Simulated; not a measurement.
# TbTl3Si2, PBE: a self-consistent calculation at fixed positions

Program: an electronic-structure code (development build), plane waves with its own PAW datasets. The cell is a known structure type with other elements put in, at an estimated volume. It was generated, and needn't be a real material.

## Input

Lengths are in Å, energies in eV and positions fractional. Keys for the starting density, mixing and convergence are left out.

```yaml
crystal:
  lattice:
    - [6.731084, 0.0, 0.0]
    - [-3.365542, 5.829291, 0.0]
    - [0.0, 0.0, 3.687091]
  atoms:
    - { symbol: Tb, position: [0.0, 0.0, 0.0] }
    - { symbol: Tl, position: [0.5, 0.0, 0.5] }
    - { symbol: Tl, position: [0.5, 0.5, 0.5] }
    - { symbol: Tl, position: [0.0, 0.5, 0.5] }
    - { symbol: Si, position: [0.3333, 0.6667, 0.0] }
    - { symbol: Si, position: [0.6666, 0.3333, 0.0] }
kpoints:
  mp_grid: { grid: [3, 3, 5], shift: [0.0, 0.0, 0.0] }
magnetization:
  spin_polarized: false
scf:
  occupations: { method: fermi_dirac }
  lower_state_search: "off"
hamiltonian:
  pseudopotentials: { kind: paw }
  xc: pbe
basis:
  ecutwfc: 420
```

## Result

- Free energy: -45539.5931 eV per cell, -7589.9322 eV per atom (its zero depends on the PAW datasets)
- Energy extrapolated to zero smearing: -45539.1200 eV per cell
- Valence electrons: 66
- k-points at the start of the run: 12
- Spin: not polarised

Electrons near each atom are the smooth valence density's integral over a sphere (radii in Å: Tb 1.40, Tl 1.40, Si 1.40). The spheres may overlap, only waves up to 11 Å⁻¹ are summed, and the values aren't ionic charges.

| Atom | Electrons |
|---|---|
| Tb 1 | 16.77 |
| Tl 2 | 11.49 |
| Tl 3 | 11.49 |
| Tl 4 | 11.49 |
| Si 5 | 3.38 |
| Si 6 | 3.38 |

Long-wave Fourier components of the smooth valence density, as its integral over the cell times exp(-iG·r), in electrons:

| h k l | d, Å | Re | Im |
|---|---|---|---|
| 0 1 0 | 5.829 | 2.50 | 0.00 |
| 1 0 0 | 5.829 | 2.50 | 0.00 |
| 1 -1 0 | 5.829 | 2.50 | 0.00 |
| 0 0 1 | 3.687 | -8.45 | 0.00 |
| 1 1 0 | 3.365 | 7.78 | 0.00 |
| 1 -2 0 | 3.365 | 7.78 | 0.00 |
| 2 -1 0 | 3.365 | 7.78 | 0.00 |
| 0 1 1 | 3.116 | 17.9 | 0.00 |
| 0 1 -1 | 3.116 | 17.9 | 0.00 |
| 1 0 1 | 3.116 | 17.9 | 0.00 |
| 1 0 -1 | 3.116 | 17.9 | 0.00 |
| 1 -1 1 | 3.116 | 17.9 | 0.00 |
| 1 -1 -1 | 3.116 | 17.9 | 0.00 |
| 0 2 0 | 2.915 | 30.5 | 0.00 |

This state isn't known to be the ground state.
